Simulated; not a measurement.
# Ni2F4, HSE06: a self-consistent calculation at fixed positions

Program: an electronic-structure code (development build), plane waves with its own PAW datasets. The cell is strained, with displaced atoms. It was generated, and needn't be a real material.

## Input

Lengths are in Å, energies in eV and positions fractional. Keys for the starting density, mixing and convergence are left out.

```yaml
crystal:
  lattice:
    - [4.691051, -0.029743, -0.110929]
    - [-0.029743, 4.760091, 0.104573]
    - [-0.073566, 0.069351, 3.13773]
  atoms:
    - { symbol: Ni, position: [0.019795, 0.013386, 0.014441], spin: 2.0 }
    - { symbol: Ni, position: [0.52308, 0.503459, 0.46414], spin: -2.0 }
    - { symbol: F, position: [0.266237, 0.282441, 0.952114], spin: 0.0 }
    - { symbol: F, position: [0.195512, 0.833447, 0.562703], spin: 0.0 }
    - { symbol: F, position: [0.726331, 0.673236, 0.024267], spin: 0.0 }
    - { symbol: F, position: [0.79935, 0.18581, 0.502524], spin: 0.0 }
kpoints:
  mp_grid: { grid: [2, 2, 4], shift: [0, 0, 0] }
magnetization:
  spin_polarized: true
scf:
  occupations: { method: gaussian, width: 0.015 }
hamiltonian:
  pseudopotentials: { kind: paw }
  xc: hse06
basis:
  ecutwfc: 420
```

## Result

The hybrid ran on the mesh above. Its free energy and density were then corrected to a 4×4×6 mesh, by adding the change that a PBE run showed between the two meshes.

- Free energy: -14910.1795 eV per cell, -2485.0299 eV per atom (its zero depends on the PAW datasets)
- Valence electrons: 64
- k-points at the start of the run: 12
- Spin: collinear
- Total spin moment of the cell: about 0.0 μB

Electrons near each atom are the smooth valence density's integral over a sphere (radii in Å: Ni 1.38, F 0.96). The spheres may overlap, only waves up to 11 Å⁻¹ are summed, and the values aren't ionic charges. The spin moments are the program's own, from other spheres that don't overlap.

| Atom | Electrons | Spin moment, μB |
|---|---|---|
| Ni 1 | 18.09 | 1.66 |
| Ni 2 | 17.22 | -1.72 |
| F 3 | 6.84 | 0.00 |
| F 4 | 6.77 | 0.05 |
| F 5 | 6.79 | -0.04 |
| F 6 | 6.78 | 0.02 |

Long-wave Fourier components of the smooth valence density, as its integral over the cell times exp(-iG·r), in electrons:

| h k l | d, Å | Re | Im |
|---|---|---|---|
| 0 1 0 | 4.756 | 1.47 | -1.94 |
| 1 0 0 | 4.687 | 2.61 | 0.33 |
| 1 -1 0 | 3.357 | 30.9 | -4.24 |
| 1 1 0 | 3.320 | 28.6 | -7.40 |
| 0 0 1 | 3.133 | 0.44 | -1.20 |
| 0 1 1 | 2.670 | 17.7 | 1.74 |
| 1 0 -1 | 2.663 | 15.9 | -5.95 |
| 0 1 -1 | 2.565 | 16.4 | -3.71 |
| 1 0 1 | 2.550 | 24.1 | -1.31 |
| 0 2 0 | 2.378 | 11.0 | -3.84 |
| 1 -1 -1 | 2.368 | 15.0 | 4.38 |
| 2 0 0 | 2.344 | 6.28 | -6.98 |
| 1 1 -1 | 2.282 | -15.1 | 0.97 |
| 1 1 1 | 2.276 | -17.4 | -4.05 |

This state isn't known to be the ground state.
